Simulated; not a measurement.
# Be4Cu4, a composed functional +U: a self-consistent calculation at fixed positions

Program: an electronic-structure code (development build), plane waves with its own PAW datasets. The cell is a known structure type with other elements put in, at an estimated volume. It was generated, and needn't be a real material.

## Input

Lengths are in Å, energies in eV and positions fractional. Keys for the starting density, mixing and convergence are left out.

```yaml
crystal:
  lattice:
    - [4.037764, 0.0, 0.0]
    - [0.0, 3.292151, 0.0]
    - [0.0, 0.0, 6.121286]
  atoms:
    - { symbol: Be, position: [0.25, 0.5, 0.18132] }
    - { symbol: Be, position: [0.75, 0.5, 0.81868] }
    - { symbol: Cu, position: [0.25, 0.0, 0.41838] }
    - { symbol: Cu, position: [0.75, 0.0, 0.58162] }
    - { symbol: Be, position: [0.25, 0.0, 0.75927] }
    - { symbol: Be, position: [0.75, 0.0, 0.24073] }
    - { symbol: Cu, position: [0.0, 0.5, 0.5] }
    - { symbol: Cu, position: [0.5, 0.5, 0.5] }
kpoints:
  mp_grid: { grid: [5, 6, 3], shift: [0.0, 0.0, 0.0] }
magnetization:
  spin_polarized: false
scf:
  occupations: { method: fermi_dirac }
  lower_state_search: "off"
hamiltonian:
  pseudopotentials: { kind: paw }
  xc: { exchange: { b88: 0.22, pbe: 0.78 }, correlation: pbe }
  hubbard:
    projectors: all-electron-ortho-atomic
    sites: [{ species: Cu, l: d, u_eff: 1.39 }]
basis:
  ecutwfc: 420
```

## Result

- Free energy: -26866.2074 eV per cell, -3358.2759 eV per atom (its zero depends on the PAW datasets)
- Energy extrapolated to zero smearing: -26866.1679 eV per cell
- Valence electrons: 84
- k-points at the start of the run: 24
- Spin: not polarised

Electrons near each atom are the smooth valence density's integral over a sphere (radii in Å: Be 1.31, Cu 1.40). The spheres may overlap, only waves up to 11 Å⁻¹ are summed, and the values aren't ionic charges.

| Atom | Electrons |
|---|---|
| Be 1 | 1.97 |
| Be 2 | 1.97 |
| Cu 3 | 21.06 |
| Cu 4 | 21.06 |
| Be 5 | 2.00 |
| Be 6 | 2.00 |
| Cu 7 | 21.49 |
| Cu 8 | 21.49 |

Eigenvalues of the Hubbard occupation matrices (for one spin):

- Cu 3 3d: 0.97 0.98 0.98 0.98 0.98
- Cu 4 3d: 0.97 0.98 0.98 0.98 0.98
- Cu 7 3d: 0.97 0.98 0.98 0.99 0.99
- Cu 8 3d: 0.97 0.98 0.98 0.99 0.99

Long-wave Fourier components of the smooth valence density, as the integral over the cell of the density times exp(-iG·r), in electrons:

| h k l | d, Å | Re | Im |
|---|---|---|---|
| 0 0 1 | 6.121 | -64.8 | 0.00 |
| 1 0 1 | 3.370 | -15.0 | 0.00 |
| 1 0 -1 | 3.370 | 15.0 | 0.00 |
| 0 0 2 | 3.061 | 42.7 | 0.00 |
| 0 1 1 | 2.899 | 3.38 | 0.00 |
| 0 1 -1 | 2.899 | 3.38 | 0.00 |
| 1 0 2 | 2.439 | 21.9 | 0.00 |
| 1 0 -2 | 2.439 | -21.9 | 0.00 |
| 1 1 1 | 2.355 | -11.8 | 0.00 |
| 1 1 -1 | 2.355 | 11.8 | 0.00 |
| 1 -1 1 | 2.355 | -11.8 | 0.00 |
| 1 -1 -1 | 2.355 | 11.8 | 0.00 |
| 0 1 2 | 2.242 | -11.9 | 0.00 |
| 0 1 -2 | 2.242 | -11.9 | 0.00 |

This state isn't known to be the ground state.
